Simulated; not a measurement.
# Cs4Sn2As4, PBE: a self-consistent calculation at fixed positions

Program: an electronic-structure code (development build), plane waves with its own PAW datasets. The cell matches entry 1008524 of the Crystallography Open Database, at 0.986 times its volume per atom.

## Input

Lengths are in Å, energies in eV and positions fractional. Keys for the starting density, mixing and convergence are left out.

```yaml
crystal:
  lattice:
    - [0.0, 0.0, 6.921429]
    - [7.295224, -3.848944, 3.460715]
    - [7.295224, 3.848944, -3.460715]
  atoms:
    - { symbol: Cs, position: [0.34, 0.0129, 0.6929] }
    - { symbol: Cs, position: [0.66, 0.9871, 0.3071] }
    - { symbol: Cs, position: [0.16, 0.6929, 0.0129] }
    - { symbol: Cs, position: [0.84, 0.3071, 0.9871] }
    - { symbol: Sn, position: [0.25, 0.5, 0.5] }
    - { symbol: Sn, position: [0.75, 0.5, 0.5] }
    - { symbol: As, position: [0.3252, 0.773, 0.4234] }
    - { symbol: As, position: [0.6748, 0.227, 0.5766] }
    - { symbol: As, position: [0.1748, 0.4234, 0.773] }
    - { symbol: As, position: [0.8252, 0.5766, 0.227] }
kpoints:
  mp_grid: { grid: [4, 3, 3], shift: [0.0, 0.0, 0.0] }
magnetization:
  spin_polarized: false
scf:
  occupations: { method: gaussian, width: 0.01 }
  lower_state_search: "off"
hamiltonian:
  pseudopotentials: { kind: paw }
  xc: pbe
basis:
  ecutwfc: 420
```

## Result

- Free energy: -54160.4144 eV per cell, -5416.0414 eV per atom (its zero depends on the PAW datasets)
- Energy extrapolated to zero smearing: -54160.4144 eV per cell
- Valence electrons: 124
- k-points at the start of the run: 14
- Spin: not polarised

Electrons near each atom are the smooth valence density's integral over a sphere (radii in Å: Cs 1.40, Sn 1.40, As 1.40). The spheres may overlap, only waves up to 11 Å⁻¹ are summed, and the values aren't ionic charges.

| Atom | Electrons |
|---|---|
| Cs 1 | 6.69 |
| Cs 2 | 6.69 |
| Cs 3 | 6.69 |
| Cs 4 | 6.69 |
| Sn 5 | 12.36 |
| Sn 6 | 12.36 |
| As 7 | 14.06 |
| As 8 | 14.06 |
| As 9 | 14.06 |
| As 10 | 14.06 |

Long-wave Fourier components of the smooth valence density, as its integral over the cell times exp(-iG·r), in electrons:

| h k l | d, Å | Re | Im |
|---|---|---|---|
| 0 1 1 | 7.295 | 35.7 | 0.00 |
| 0 0 1 | 6.808 | -36.2 | 0.00 |
| 0 1 0 | 6.808 | -36.2 | 0.00 |
| 1 1 1 | 4.206 | -24.9 | 0.00 |
| 1 -1 -1 | 4.206 | 24.9 | 0.00 |
| 1 0 -2 | 4.206 | -24.9 | 0.00 |
| 1 2 0 | 4.206 | 24.9 | 0.00 |
| 0 1 2 | 4.112 | -23.5 | 0.00 |
| 0 2 1 | 4.112 | -23.5 | 0.00 |
| 0 1 -1 | 3.849 | -15.4 | 0.00 |
| 0 2 2 | 3.648 | -30.7 | 0.00 |
| 2 1 -1 | 3.461 | 41.9 | 0.00 |
| 0 0 2 | 3.404 | 11.0 | 0.00 |
| 0 2 0 | 3.404 | 11.0 | 0.00 |

This state isn't known to be the ground state.
